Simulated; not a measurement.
# Cd2O2, PBE: a self-consistent calculation at fixed positions

Program: an electronic-structure code (development build), plane waves with its own PAW datasets. The cell is a known structure type with other elements put in, at an estimated volume. It was generated, and needn't be a real material.

## Input

Lengths are in Å, energies in eV and positions fractional. Keys for the starting density, mixing and convergence are left out.

```yaml
crystal:
  lattice:
    - [1.741275, 3.015973, 0.0]
    - [-1.741275, 3.015973, 0.0]
    - [0.0, 0.0, 5.652407]
  atoms:
    - { symbol: Cd, position: [0.33333, 0.33334, 0.0] }
    - { symbol: Cd, position: [0.66666, 0.66667, 0.5] }
    - { symbol: O, position: [0.33333, 0.33334, 0.3782] }
    - { symbol: O, position: [0.66666, 0.66667, 0.8782] }
kpoints:
  mp_grid: { grid: [6, 6, 3], shift: [0.0, 0.0, 0.5] }
magnetization:
  spin_polarized: false
scf:
  occupations: { method: fermi_dirac }
  lower_state_search: "off"
hamiltonian:
  pseudopotentials: { kind: paw }
  xc: pbe
basis:
  ecutwfc: 420
```

## Result

- Free energy: -17642.4888 eV per cell, -4410.6222 eV per atom (its zero depends on the PAW datasets)
- Energy extrapolated to zero smearing: -17642.4874 eV per cell
- Valence electrons: 52
- k-points at the start of the run: 14
- Spin: not polarised

Electrons near each atom are the smooth valence density's integral over a sphere (radii in Å: Cd 1.40, O 0.95). The spheres may overlap, only waves up to 11 Å⁻¹ are summed, and the values aren't ionic charges.

| Atom | Electrons |
|---|---|
| Cd 1 | 18.99 |
| Cd 2 | 18.99 |
| O 3 | 5.68 |
| O 4 | 5.68 |

Long-wave Fourier components of the smooth valence density, as its integral over the cell times exp(-iG·r), in electrons:

| h k l | d, Å | Re | Im |
|---|---|---|---|
| 0 1 0 | 3.016 | -18.1 | 0.00 |
| 1 0 0 | 3.016 | -18.1 | 0.00 |
| 1 1 0 | 3.016 | -18.1 | 0.00 |
| 0 0 2 | 2.826 | 26.2 | 8.69 |
| 0 1 1 | 2.661 | -4.96 | -16.3 |
| 0 1 -1 | 2.661 | 4.96 | -16.3 |
| 1 0 1 | 2.661 | -4.96 | -16.3 |
| 1 0 -1 | 2.661 | 4.96 | -16.3 |
| 1 1 1 | 2.661 | 4.96 | 16.3 |
| 1 1 -1 | 2.661 | -4.96 | 16.3 |
| 0 1 2 | 2.062 | -9.81 | -3.11 |
| 0 1 -2 | 2.062 | -9.81 | 3.11 |
| 1 0 2 | 2.062 | -9.81 | -3.11 |
| 1 0 -2 | 2.062 | -9.81 | 3.11 |

This state isn't known to be the ground state.
